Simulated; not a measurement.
# Al4C3, PBE: a self-consistent calculation at fixed positions

Program: an electronic-structure code (development build), plane waves with its own PAW datasets. The cell is strained, with displaced atoms. It was generated, and needn't be a real material.

## Input

Lengths are in Å, energies in eV and positions fractional. Keys for the starting density, mixing and convergence are left out.

```yaml
crystal:
  lattice:
    - [0.005341, -1.670358, 2.816032]
    - [0.638695, -1.539724, -2.813022]
    - [8.398527, -0.006507, 0.012027]
  atoms:
    - { symbol: Al, position: [0.295581, 0.600731, 0.115255] }
    - { symbol: C, position: [0.233538, 0.457536, 0.327951] }
    - { symbol: Al, position: [0.902912, 0.791443, 0.395934] }
    - { symbol: Al, position: [0.659884, 0.400141, 0.888262] }
    - { symbol: C, position: [0.78855, 0.542909, 0.663149] }
    - { symbol: C, position: [0.995705, 0.995151, 0.987544] }
    - { symbol: Al, position: [0.147553, 0.247314, 0.609755] }
kpoints:
  mp_grid: { grid: [6, 6, 3], shift: [0.5, 0.5, 0.5] }
magnetization:
  spin_polarized: false
scf:
  occupations: { method: fermi_dirac, width: 0.0136 }
  lower_state_search: "off"
hamiltonian:
  pseudopotentials: { kind: paw }
  xc: pbe
basis:
  ecutwfc: 420
```

## Result

- Free energy: -2902.2632 eV per cell, -414.6090 eV per atom (its zero depends on the PAW datasets)
- Energy extrapolated to zero smearing: -2902.2632 eV per cell
- Valence electrons: 24
- k-points at the start of the run: 54
- Spin: not polarised

Electrons near each atom are the smooth valence density's integral over a sphere (radii in Å: Al 1.40, C 1.06). The spheres may overlap, only waves up to 11 Å⁻¹ are summed, and the values aren't ionic charges.

| Atom | Electrons |
|---|---|
| Al 1 | 3.07 |
| C 2 | 4.21 |
| Al 3 | 3.14 |
| Al 4 | 3.13 |
| C 5 | 4.21 |
| C 6 | 4.01 |
| Al 7 | 3.17 |

Long-wave Fourier components of the smooth valence density, as its integral over the cell times exp(-iG·r), in electrons:

| h k l | d, Å | Re | Im |
|---|---|---|---|
| 0 0 1 | 8.181 | -0.18 | 0.21 |
| 0 0 2 | 4.090 | 0.60 | 0.29 |
| 1 0 0 | 2.817 | 3.45 | -0.13 |
| 1 -1 0 | 2.815 | 3.31 | -0.11 |
| 0 1 1 | 2.815 | 3.75 | 0.26 |
| 1 0 1 | 2.766 | -2.88 | 0.34 |
| 0 1 0 | 2.759 | -2.71 | 0.05 |
| 1 -1 -1 | 2.759 | -2.70 | 0.13 |
| 0 0 3 | 2.727 | 6.88 | 0.98 |
| 1 -1 1 | 2.574 | 5.37 | 0.04 |
| 0 1 2 | 2.574 | 4.99 | 0.62 |
| 1 0 -1 | 2.571 | 5.06 | -0.36 |
| 1 0 2 | 2.460 | 4.50 | 0.34 |
| 0 1 -1 | 2.452 | 4.24 | -0.13 |

This state isn't known to be the ground state.
